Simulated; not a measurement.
# Rb4Ga28Si, r2SCAN: a self-consistent calculation at fixed positions

Program: an electronic-structure code (development build), plane waves with its own PAW datasets. The cell is a crystal's, with a point defect. It was generated, and needn't be a real material.

## Input

Lengths are in Å, energies in eV and positions fractional. Keys for the starting density, mixing and convergence are left out.

```yaml
crystal:
  lattice:
    - [10.165159, 5.712698, 0.062375]
    - [-3.39313, 5.720914, -0.016715]
    - [3.445421, 1.909321, 9.860553]
  atoms:
    - { symbol: Rb, position: [0.302657, 0.521998, 0.591178] }
    - { symbol: Rb, position: [0.795009, 0.009466, 0.593388] }
    - { symbol: Rb, position: [0.212686, 0.014467, 0.40422] }
    - { symbol: Rb, position: [0.689519, 0.506446, 0.417989] }
    - { symbol: Ga, position: [0.129826, 0.70131, 0.946997] }
    - { symbol: Ga, position: [0.61552, 0.188326, 0.936186] }
    - { symbol: Ga, position: [0.133922, 0.294456, 0.943219] }
    - { symbol: Ga, position: [0.615008, 0.821465, 0.956696] }
    - { symbol: Ga, position: [0.313648, 0.524559, 0.956934] }
    - { symbol: Ga, position: [0.800356, 0.031195, 0.947004] }
    - { symbol: Ga, position: [0.393875, 0.806488, 0.053354] }
    - { symbol: Ga, position: [0.870409, 0.267695, 0.054933] }
    - { symbol: Ga, position: [0.170556, 0.992965, 0.064325] }
    - { symbol: Ga, position: [0.6812, 0.494602, 0.042424] }
    - { symbol: Ga, position: [0.380131, 0.202334, 0.059607] }
    - { symbol: Ga, position: [0.896485, 0.684634, 0.045853] }
    - { symbol: Ga, position: [0.049581, 0.513072, 0.385431] }
    - { symbol: Ga, position: [0.542412, 0.003291, 0.364385] }
    - { symbol: Ga, position: [0.445034, 0.012869, 0.638453] }
    - { symbol: Ga, position: [0.955707, 0.494628, 0.635632] }
    - { symbol: Ga, position: [0.483648, 0.251986, 0.230443] }
    - { symbol: Ga, position: [0.987193, 0.762271, 0.234203] }
    - { symbol: Ga, position: [0.490359, 0.717586, 0.251542] }
    - { symbol: Ga, position: [0.000712, 0.221381, 0.240505] }
    - { symbol: Ga, position: [0.286126, 0.490571, 0.253221] }
    - { symbol: Ga, position: [0.774599, 0.025629, 0.22422] }
    - { symbol: Ga, position: [0.018961, 0.190886, 0.770393] }
    - { symbol: Ga, position: [0.5119, 0.73804, 0.766175] }
    - { symbol: Ga, position: [0.215549, 0.975935, 0.771486] }
    - { symbol: Ga, position: [0.715795, 0.503422, 0.759092] }
    - { symbol: Ga, position: [0.99221, 0.812499, 0.78245] }
    - { symbol: Ga, position: [0.506065, 0.288687, 0.76791] }
    - { symbol: Si, position: [0.33468, 0.102745, 0.854879] }
kpoints:
  mp_grid: { grid: [2, 3, 2], shift: [0.5, 0.5, 0.5] }
magnetization:
  spin_polarized: false
scf:
  occupations: { method: fermi_dirac }
  lower_state_search: "off"
hamiltonian:
  pseudopotentials: { kind: paw }
  xc: r2scan
basis:
  ecutwfc: 500
```

## Result

- Free energy: -119876.2166 eV per cell, -3632.6126 eV per atom (its zero depends on the PAW datasets)
- Energy extrapolated to zero smearing: -119876.0221 eV per cell
- Valence electrons: 404
- k-points at the start of the run: 6
- Spin: not polarised

Electrons near each atom are the smooth valence density's integral over a sphere (radii in Å: Rb 1.40, Ga 1.40, Si 1.40). The spheres may overlap, only waves up to 11 Å⁻¹ are summed, and the values aren't ionic charges.

| Atom | Electrons |
|---|---|
| Rb 1 | 7.46 |
| Rb 2 | 7.47 |
| Rb 3 | 7.48 |
| Rb 4 | 7.45 |
| Ga 5 | 12.24 |
| Ga 6 | 12.26 |
| Ga 7 | 12.15 |
| Ga 8 | 12.20 |
| Ga 9 | 12.12 |
| Ga 10 | 12.28 |
| Ga 11 | 12.13 |
| Ga 12 | 12.20 |
| Ga 13 | 12.26 |
| Ga 14 | 11.95 |
| Ga 15 | 12.23 |
| Ga 16 | 12.00 |
| Ga 17 | 12.01 |
| Ga 18 | 12.08 |
| Ga 19 | 12.26 |
| Ga 20 | 11.93 |
| Ga 21 | 11.97 |
| Ga 22 | 11.90 |
| Ga 23 | 11.92 |
| Ga 24 | 11.84 |
| Ga 25 | 11.91 |
| Ga 26 | 11.99 |
| Ga 27 | 11.99 |
| Ga 28 | 11.90 |
| Ga 29 | 12.47 |
| Ga 30 | 11.90 |
| Ga 31 | 11.96 |
| Ga 32 | 12.22 |
| Si 33 | 4.14 |

Long-wave Fourier components of the smooth valence density, as the integral over the cell of the density times exp(-iG·r), in electrons:

| h k l | d, Å | Re | Im |
|---|---|---|---|
| 1 0 0 | 10.803 | -6.62 | -5.82 |
| 0 0 1 | 9.839 | 96.5 | 3.55 |
| 1 0 1 | 9.195 | -2.30 | 0.47 |
| 0 1 0 | 6.650 | 12.1 | -4.56 |
| 1 0 -1 | 6.206 | 0.69 | 0.33 |
| 2 0 1 | 5.729 | -7.31 | -5.06 |
| 1 -1 0 | 5.714 | -17.2 | -0.83 |
| 1 1 0 | 5.613 | -9.85 | 2.06 |
| 0 1 -1 | 5.522 | 11.8 | -5.98 |
| 0 1 1 | 5.497 | 8.46 | 1.79 |
| 1 -1 1 | 5.444 | 41.6 | 3.05 |
| 2 0 0 | 5.402 | 38.8 | -0.34 |
| 1 1 1 | 5.334 | 47.9 | 7.55 |
| 1 0 2 | 5.289 | 8.10 | 0.49 |

This state isn't known to be the ground state.
